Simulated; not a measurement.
# Cu6I6, PBE: a self-consistent calculation at fixed positions

Program: an electronic-structure code (development build), plane waves with its own PAW datasets. The cell matches entry 1542227 of the Crystallography Open Database, at 1.032 times its volume per atom.

## Input

Lengths are in Å, energies in eV and positions fractional. Keys for the starting density, mixing and convergence are left out.

```yaml
crystal:
  lattice:
    - [4.294124, 0.0, 0.0]
    - [-2.147062, 3.718823, 0.0]
    - [0.0, 0.0, 21.076573]
  atoms:
    - { symbol: Cu, position: [0.3333, 0.6667, 0.375] }
    - { symbol: I, position: [0.0, 0.0, 0.3333] }
    - { symbol: Cu, position: [0.0, 0.0, 0.4583] }
    - { symbol: I, position: [0.3333, 0.6667, 0.1667] }
    - { symbol: I, position: [0.0, 0.0, 0.6667] }
    - { symbol: Cu, position: [0.6667, 0.3333, 0.7083] }
    - { symbol: I, position: [0.6667, 0.3333, 0.8333] }
    - { symbol: Cu, position: [0.0, 0.0, 0.7917] }
    - { symbol: I, position: [0.0, 0.0, 0.0] }
    - { symbol: I, position: [0.3333, 0.6667, 0.5] }
    - { symbol: Cu, position: [0.3333, 0.6667, 0.04167] }
    - { symbol: Cu, position: [0.0, 0.0, 0.125] }
kpoints:
  mp_grid: { grid: [5, 5, 1], shift: [0.0, 0.0, 0.5] }
magnetization:
  spin_polarized: false
scf:
  occupations: { method: fermi_dirac }
  lower_state_search: "off"
hamiltonian:
  pseudopotentials: { kind: paw }
  xc: pbe
basis:
  ecutwfc: 420
```

## Result

- Free energy: -84829.8941 eV per cell, -7069.1578 eV per atom (its zero depends on the PAW datasets)
- Energy extrapolated to zero smearing: -84829.8940 eV per cell
- Valence electrons: 216
- k-points at the start of the run: 9
- Spin: not polarised

Electrons near each atom are the smooth valence density's integral over a sphere (radii in Å: Cu 1.40, I 1.40). The spheres may overlap, only waves up to 11 Å⁻¹ are summed, and the values aren't ionic charges.

| Atom | Electrons |
|---|---|
| Cu 1 | 18.46 |
| I 2 | 15.18 |
| Cu 3 | 18.47 |
| I 4 | 15.19 |
| I 5 | 15.18 |
| Cu 6 | 18.44 |
| I 7 | 15.20 |
| Cu 8 | 18.47 |
| I 9 | 15.18 |
| I 10 | 15.19 |
| Cu 11 | 18.46 |
| Cu 12 | 18.47 |

Long-wave Fourier components of the smooth valence density, as its integral over the cell times exp(-iG·r), in electrons:

| h k l | d, Å | Re | Im |
|---|---|---|---|
| 0 0 2 | 10.538 | -0.02 | 0.01 |
| 0 0 3 | 7.026 | 0.01 | -76.1 |
| 0 0 5 | 4.215 | 0.02 | -0.04 |
| 0 1 0 | 3.719 | 41.5 | 24.0 |
| 1 0 0 | 3.719 | 41.5 | -24.0 |
| 1 -1 0 | 3.719 | 41.5 | 24.0 |
| 0 1 1 | 3.662 | 43.9 | -3.09 |
| 0 1 -1 | 3.662 | -43.9 | -3.09 |
| 1 0 1 | 3.662 | -43.9 | 3.09 |
| 1 0 -1 | 3.662 | 43.9 | 3.09 |
| 1 -1 1 | 3.662 | 43.9 | -3.09 |
| 1 -1 -1 | 3.662 | -43.9 | -3.08 |
| 0 0 6 | 3.513 | 68.4 | 0.00 |
| 0 1 2 | 3.507 | 3.63 | 33.1 |

This state isn't known to be the ground state.
